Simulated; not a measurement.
# Yb5Bi10Pr10, PBE: a self-consistent calculation at fixed positions

Program: an electronic-structure code (development build), plane waves with its own PAW datasets. The cell is a slab in vacuum. It was generated, and needn't be a real material.

## Input

Lengths are in Å, energies in eV and positions fractional. Keys for the starting density, mixing and convergence are left out.

```yaml
crystal:
  lattice:
    - [5.276131, 0.0, 0.0]
    - [0.09481, 8.320358, 0.0]
    - [0.0, 0.0, 37.78757173]
  atoms:
    - { symbol: Yb, position: [0.425239, 0.967002, 0.30225182] }
    - { symbol: Yb, position: [0.911147, 0.944241, 0.41578517] }
    - { symbol: Yb, position: [0.444646, 0.924165, 0.54385682] }
    - { symbol: Yb, position: [0.93879, 0.917813, 0.65466594] }
    - { symbol: Yb, position: [0.445363, 0.876163, 0.77505832] }
    - { symbol: Bi, position: [0.913348, 0.220644, 0.26364241] }
    - { symbol: Bi, position: [0.434951, 0.232837, 0.38585228] }
    - { symbol: Bi, position: [0.93317, 0.18518, 0.4978525] }
    - { symbol: Bi, position: [0.454602, 0.180207, 0.61644021] }
    - { symbol: Bi, position: [0.915755, 0.142814, 0.73583533] }
    - { symbol: Bi, position: [0.420107, 0.775946, 0.22548397] }
    - { symbol: Bi, position: [0.946659, 0.765072, 0.34782761] }
    - { symbol: Bi, position: [0.410695, 0.715384, 0.46018427] }
    - { symbol: Bi, position: [0.96166, 0.690904, 0.58001034] }
    - { symbol: Bi, position: [0.430225, 0.672926, 0.69353007] }
    - { symbol: Pr, position: [0.924963, 0.608809, 0.25769012] }
    - { symbol: Pr, position: [0.423471, 0.609379, 0.37888191] }
    - { symbol: Pr, position: [0.961154, 0.568644, 0.49997677] }
    - { symbol: Pr, position: [0.409886, 0.560803, 0.62179255] }
    - { symbol: Pr, position: [0.944558, 0.533649, 0.73058953] }
    - { symbol: Pr, position: [0.422726, 0.37079, 0.22494168] }
    - { symbol: Pr, position: [0.927013, 0.357611, 0.34229023] }
    - { symbol: Pr, position: [0.36988, 0.305797, 0.46114788] }
    - { symbol: Pr, position: [0.899831, 0.308736, 0.57473249] }
    - { symbol: Pr, position: [0.440088, 0.292005, 0.69889682] }
kpoints:
  mp_grid: { grid: [4, 2, 1], shift: [0.5, 0.5, 0.0] }
magnetization:
  spin_polarized: false
scf:
  occupations: { method: fermi_dirac, width: 0.0442 }
  lower_state_search: "off"
hamiltonian:
  pseudopotentials: { kind: paw }
  xc: pbe
efield:
  axis: 3
  dipole_correction: true
basis:
  ecutwfc: 420
```

## Result

- Free energy: -262283.4930 eV per cell, -10491.3397 eV per atom (its zero depends on the PAW datasets)
- Energy extrapolated to zero smearing: -262282.6406 eV per cell
- Valence electrons: 400
- k-points at the start of the run: 4
- Spin: not polarised

Electrons near each atom are the smooth valence density's integral over a sphere (radii in Å: Yb 1.40, Bi 1.40, Pr 1.40). The spheres may overlap, only waves up to 11 Å⁻¹ are summed, and the values aren't ionic charges.

| Atom | Electrons |
|---|---|
| Yb 1 | 21.91 |
| Yb 2 | 21.95 |
| Yb 3 | 21.91 |
| Yb 4 | 21.91 |
| Yb 5 | 21.91 |
| Bi 6 | 12.98 |
| Bi 7 | 13.04 |
| Bi 8 | 13.06 |
| Bi 9 | 13.01 |
| Bi 10 | 12.94 |
| Bi 11 | 12.93 |
| Bi 12 | 13.04 |
| Bi 13 | 12.98 |
| Bi 14 | 13.03 |
| Bi 15 | 13.08 |
| Pr 16 | 10.41 |
| Pr 17 | 10.45 |
| Pr 18 | 10.45 |
| Pr 19 | 10.50 |
| Pr 20 | 10.43 |
| Pr 21 | 10.41 |
| Pr 22 | 10.41 |
| Pr 23 | 10.50 |
| Pr 24 | 10.45 |
| Pr 25 | 10.45 |

Long-wave Fourier components of the smooth valence density, as its integral over the cell times exp(-iG·r), in electrons:

| h k l | d, Å | Re | Im |
|---|---|---|---|
| 0 0 1 | 37.788 | -207 | -2.96 |
| 0 0 2 | 18.894 | -57.8 | -3.35 |
| 0 0 3 | 12.596 | 49.7 | 3.26 |
| 0 0 4 | 9.447 | 41.4 | 4.65 |
| 0 1 0 | 8.320 | 35.8 | 28.6 |
| 0 1 1 | 8.126 | -26.8 | 1.71 |
| 0 1 -1 | 8.126 | -10.1 | -18.7 |
| 0 1 2 | 7.615 | -5.68 | 2.88 |
| 0 1 -2 | 7.615 | -4.28 | -22.6 |
| 0 0 5 | 7.558 | 1.76 | -1.16 |
| 0 1 3 | 6.942 | 9.78 | -10.2 |
| 0 1 -3 | 6.942 | 1.69 | 9.11 |
| 0 0 6 | 6.298 | -40.2 | -9.42 |
| 0 1 4 | 6.244 | 4.73 | -26.2 |

This state isn't known to be the ground state.
